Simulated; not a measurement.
# K2Ni4In17, a composed functional +U: a self-consistent calculation at fixed positions

Program: an electronic-structure code (development build), plane waves with its own PAW datasets. The cell is a crystal's, with a point defect. It was generated, and needn't be a real material.

## Input

Lengths are in Å, energies in eV and positions fractional. Keys for the starting density, mixing and convergence are left out.

```yaml
crystal:
  lattice:
    - [4.277063, 7.423867, -0.044201]
    - [-4.412966, 7.50233, 0.007323]
    - [-0.049675, -0.020528, 8.334172]
  atoms:
    - { symbol: K, position: [0.995917, 0.967194, 0.998103] }
    - { symbol: K, position: [0.993831, 0.98687, 0.492494] }
    - { symbol: Ni, position: [0.330252, 0.318744, 0.017009] }
    - { symbol: Ni, position: [0.347729, 0.335237, 0.495064] }
    - { symbol: Ni, position: [0.663117, 0.647206, 0.016563] }
    - { symbol: Ni, position: [0.660515, 0.683633, 0.524332] }
    - { symbol: In, position: [0.249142, 0.181272, 0.287792] }
    - { symbol: In, position: [0.197781, 0.233894, 0.777205] }
    - { symbol: In, position: [0.82483, 0.433359, 0.291188] }
    - { symbol: In, position: [0.788074, 0.418103, 0.725408] }
    - { symbol: In, position: [0.55614, 0.249446, 0.224277] }
    - { symbol: In, position: [0.575424, 0.195774, 0.756406] }
    - { symbol: In, position: [0.798533, 0.775949, 0.280765] }
    - { symbol: In, position: [0.826556, 0.791053, 0.741554] }
    - { symbol: In, position: [0.231882, 0.582304, 0.713947] }
    - { symbol: In, position: [0.438612, 0.775679, 0.225989] }
    - { symbol: In, position: [0.389042, 0.800974, 0.751281] }
    - { symbol: In, position: [0.006881, 0.504551, 0.974127] }
    - { symbol: In, position: [0.993372, 0.531041, 0.492429] }
    - { symbol: In, position: [0.478516, 0.524932, 0.989289] }
    - { symbol: In, position: [0.503391, 0.482918, 0.482009] }
    - { symbol: In, position: [0.518866, 0.98572, 0.995097] }
    - { symbol: In, position: [0.485368, 0.99784, 0.554685] }
kpoints:
  mp_grid: { grid: [3, 3, 2], shift: [0.5, 0.0, 0.0] }
magnetization:
  spin_polarized: false
scf:
  occupations: { method: fermi_dirac, width: 0.0224 }
  lower_state_search: "off"
hamiltonian:
  pseudopotentials: { kind: paw }
  xc:
    exchange: { pbe: { weight: 1.0, kappa: 0.778, mu: 0.2542 } }
    correlation: pbesol
  hubbard:
    projectors: all-electron-ortho-atomic
    sites: [{ species: Ni, l: d, u_eff: 6.31 }]
basis:
  ecutwfc: 420
```

## Result

- Free energy: -122304.0072 eV per cell, -5317.5655 eV per atom (its zero depends on the PAW datasets)
- Energy extrapolated to zero smearing: -122304.0011 eV per cell
- Valence electrons: 311
- k-points at the start of the run: 10
- Spin: not polarised

Electrons near each atom are the smooth valence density's integral over a sphere (radii in Å: K 1.40, Ni 1.38, In 1.40). The spheres may overlap, only waves up to 11 Å⁻¹ are summed, and the values aren't ionic charges.

| Atom | Electrons |
|---|---|
| K 1 | 7.83 |
| K 2 | 7.84 |
| Ni 3 | 17.95 |
| Ni 4 | 18.02 |
| Ni 5 | 17.96 |
| Ni 6 | 18.01 |
| In 7 | 11.50 |
| In 8 | 11.58 |
| In 9 | 11.56 |
| In 10 | 11.51 |
| In 11 | 11.56 |
| In 12 | 11.55 |
| In 13 | 11.58 |
| In 14 | 11.57 |
| In 15 | 11.61 |
| In 16 | 11.56 |
| In 17 | 11.55 |
| In 18 | 11.62 |
| In 19 | 11.76 |
| In 20 | 11.66 |
| In 21 | 11.69 |
| In 22 | 11.60 |
| In 23 | 11.69 |

Eigenvalues of the Hubbard occupation matrices (for one spin):

- Ni 3 3d: 0.90 0.91 0.91 0.94 0.95
- Ni 4 3d: 0.91 0.91 0.92 0.93 0.95
- Ni 5 3d: 0.90 0.91 0.92 0.93 0.94
- Ni 6 3d: 0.90 0.91 0.91 0.93 0.94

Long-wave Fourier components of the smooth valence density, as its integral over the cell times exp(-iG·r), in electrons:

| h k l | d, Å | Re | Im |
|---|---|---|---|
| 0 0 1 | 8.334 | -6.36 | 15.8 |
| 0 1 0 | 7.569 | -51.3 | 1.52 |
| 1 1 0 | 7.462 | -61.5 | -3.96 |
| 1 0 0 | 7.450 | -62.7 | 6.02 |
| 0 1 1 | 5.625 | -2.73 | -3.55 |
| 1 0 -1 | 5.590 | -13.8 | -8.77 |
| 0 1 -1 | 5.581 | 10.4 | 0.30 |
| 1 1 -1 | 5.573 | 12.5 | -4.79 |
| 1 1 1 | 5.545 | -8.44 | 0.94 |
| 1 0 1 | 5.519 | 4.31 | 0.07 |
| 1 2 0 | 4.351 | 47.9 | 12.1 |
| 1 -1 0 | 4.344 | 49.7 | -15.5 |
| 2 1 0 | 4.284 | 30.0 | 0.35 |
| 0 0 2 | 4.167 | 28.5 | -4.74 |

This state isn't known to be the ground state.
